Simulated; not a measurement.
# Rb3F6Tl, ωPBEh: a self-consistent calculation at fixed positions

Program: an electronic-structure code (development build), plane waves with its own PAW datasets. The cell is strained, with displaced atoms. It was generated, and needn't be a real material.

## Input

Lengths are in Å, energies in eV and positions fractional. Keys for the starting density, mixing and convergence are left out.

```yaml
crystal:
  lattice:
    - [-0.007295, 6.478031, 0.022469]
    - [6.463892, -0.007295, -0.001368]
    - [3.229286, 3.219144, -4.679237]
  atoms:
    - { symbol: Rb, position: [0.502147, 0.489052, 0.991905] }
    - { symbol: F, position: [0.190861, 0.207018, 0.606847] }
    - { symbol: F, position: [0.784684, 0.794174, 0.411048] }
    - { symbol: Rb, position: [0.73285, 0.256617, 0.512332] }
    - { symbol: Rb, position: [0.248104, 0.759281, 0.500904] }
    - { symbol: F, position: [0.022786, 0.294746, 0.996065] }
    - { symbol: F, position: [0.310267, 0.016252, 0.969234] }
    - { symbol: F, position: [0.002372, 0.716197, 0.010091] }
    - { symbol: F, position: [0.669692, 0.981135, 0.030149] }
    - { symbol: Tl, position: [0.996149, 0.993383, 0.001156] }
kpoints:
  mp_grid: { grid: [2, 2, 3], shift: [0, 0, 0] }
magnetization:
  spin_polarized: false
scf:
  occupations: { method: cold, width: 0.0102 }
hamiltonian:
  pseudopotentials: { kind: paw }
  xc: wpbeh
basis:
  ecutwfc: 420
```

## Result

The hybrid ran on the mesh above. Its free energy and density were then corrected to a 4×4×4 mesh, by adding the change that a PBE run showed between the two meshes.

- Free energy: -26095.6716 eV per cell, -2609.5672 eV per atom (its zero depends on the PAW datasets)
- Valence electrons: 82
- k-points at the start of the run: 8
- Spin: not polarised

Electrons near each atom are the smooth valence density's integral over a sphere (radii in Å: Rb 1.40, F 0.96, Tl 1.40). The spheres may overlap, only waves up to 11 Å⁻¹ are summed, and the values aren't ionic charges.

| Atom | Electrons |
|---|---|
| Rb 1 | 7.44 |
| F 2 | 6.86 |
| F 3 | 6.82 |
| Rb 4 | 7.49 |
| Rb 5 | 7.49 |
| F 6 | 6.82 |
| F 7 | 6.84 |
| F 8 | 6.93 |
| F 9 | 6.80 |
| Tl 10 | 12.98 |

Long-wave Fourier components of the smooth valence density, as its integral over the cell times exp(-iG·r), in electrons:

| h k l | d, Å | Re | Im |
|---|---|---|---|
| 1 0 0 | 5.348 | 14.3 | -0.81 |
| 0 1 1 | 5.323 | 19.0 | -0.51 |
| 0 1 0 | 5.321 | 17.2 | 0.13 |
| 1 0 1 | 5.313 | 17.8 | -1.53 |
| 0 0 1 | 4.690 | 18.5 | 1.12 |
| 1 -1 0 | 4.581 | 9.54 | -1.05 |
| 1 1 1 | 4.571 | 8.05 | 1.91 |
| 1 -1 -1 | 3.285 | 4.48 | -0.81 |
| 1 1 0 | 3.281 | 1.88 | 0.08 |
| 1 -1 1 | 3.268 | 7.40 | 0.17 |
| 1 1 2 | 3.266 | 7.52 | 1.02 |
| 2 0 1 | 3.239 | 35.3 | -0.89 |
| 0 2 1 | 3.232 | 33.9 | 0.51 |
| 1 0 -1 | 2.823 | -0.84 | -1.62 |

This state isn't known to be the ground state.
